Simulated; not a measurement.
# Pd8Ga4, PBE: a self-consistent calculation at fixed positions

Program: an electronic-structure code (development build), plane waves with its own PAW datasets. The cell is disordered. It was generated, and needn't be a real material.

## Input

Lengths are in Å, energies in eV and positions fractional. Keys for the starting density, mixing and convergence are left out.

```yaml
crystal:
  lattice:
    - [6.644301, -0.208691, 0.768825]
    - [1.046107, 6.256103, 1.114938]
    - [0.628902, 0.312675, 4.567779]
  atoms:
    - { symbol: Pd, position: [0.042163, 0.926929, 0.490653] }
    - { symbol: Pd, position: [0.413945, 0.861216, 0.583545] }
    - { symbol: Pd, position: [0.97559, 0.231047, 0.025816] }
    - { symbol: Pd, position: [0.675115, 0.126601, 0.559747] }
    - { symbol: Pd, position: [0.588175, 0.325088, 0.023526] }
    - { symbol: Pd, position: [0.297879, 0.268227, 0.512054] }
    - { symbol: Pd, position: [0.976832, 0.539219, 0.498411] }
    - { symbol: Pd, position: [0.346387, 0.044869, 0.040928] }
    - { symbol: Ga, position: [0.952707, 0.843571, 0.050441] }
    - { symbol: Ga, position: [0.614979, 0.523889, 0.481328] }
    - { symbol: Ga, position: [0.235044, 0.496828, 0.893533] }
    - { symbol: Ga, position: [0.329498, 0.653203, 0.247292] }
kpoints:
  mp_grid: { grid: [3, 3, 4], shift: [0.5, 0.5, 0.0] }
magnetization:
  spin_polarized: false
scf:
  occupations: { method: fermi_dirac }
  lower_state_search: "off"
hamiltonian:
  pseudopotentials: { kind: paw }
  xc: pbe
basis:
  ecutwfc: 420
```

## Result

- Free energy: -70915.1957 eV per cell, -5909.5996 eV per atom (its zero depends on the PAW datasets)
- Energy extrapolated to zero smearing: -70915.0854 eV per cell
- Valence electrons: 196
- k-points at the start of the run: 19
- Spin: not polarised

Electrons near each atom are the smooth valence density's integral over a sphere (radii in Å: Pd 1.40, Ga 1.40). The spheres may overlap, only waves up to 11 Å⁻¹ are summed, and the values aren't ionic charges.

| Atom | Electrons |
|---|---|
| Pd 1 | 17.64 |
| Pd 2 | 17.59 |
| Pd 3 | 17.49 |
| Pd 4 | 17.47 |
| Pd 5 | 17.52 |
| Pd 6 | 17.66 |
| Pd 7 | 17.51 |
| Pd 8 | 17.63 |
| Ga 9 | 12.17 |
| Ga 10 | 12.40 |
| Ga 11 | 12.35 |
| Ga 12 | 12.61 |

Long-wave Fourier components of the smooth valence density, as the integral over the cell of the density times exp(-iG·r), in electrons:

| h k l | d, Å | Re | Im |
|---|---|---|---|
| 1 0 0 | 6.457 | -3.48 | -24.4 |
| 0 1 0 | 6.194 | 5.23 | -18.1 |
| 1 1 0 | 4.693 | 13.6 | 7.85 |
| 0 0 1 | 4.357 | -18.7 | -4.09 |
| 1 -1 0 | 4.276 | -10.3 | -14.6 |
| 1 0 1 | 4.042 | 2.42 | -9.01 |
| 0 1 1 | 4.029 | 7.72 | -15.4 |
| 1 1 1 | 3.908 | 6.45 | -12.6 |
| 1 0 -1 | 3.295 | 7.36 | -0.15 |
| 0 1 -1 | 3.229 | -4.21 | -19.5 |
| 2 0 0 | 3.229 | 18.4 | 11.5 |
| 0 2 0 | 3.097 | 6.51 | 4.36 |
| 1 -1 -1 | 3.076 | 10.3 | 11.3 |
| 1 -1 1 | 3.028 | -1.89 | -3.61 |

This state isn't known to be the ground state.
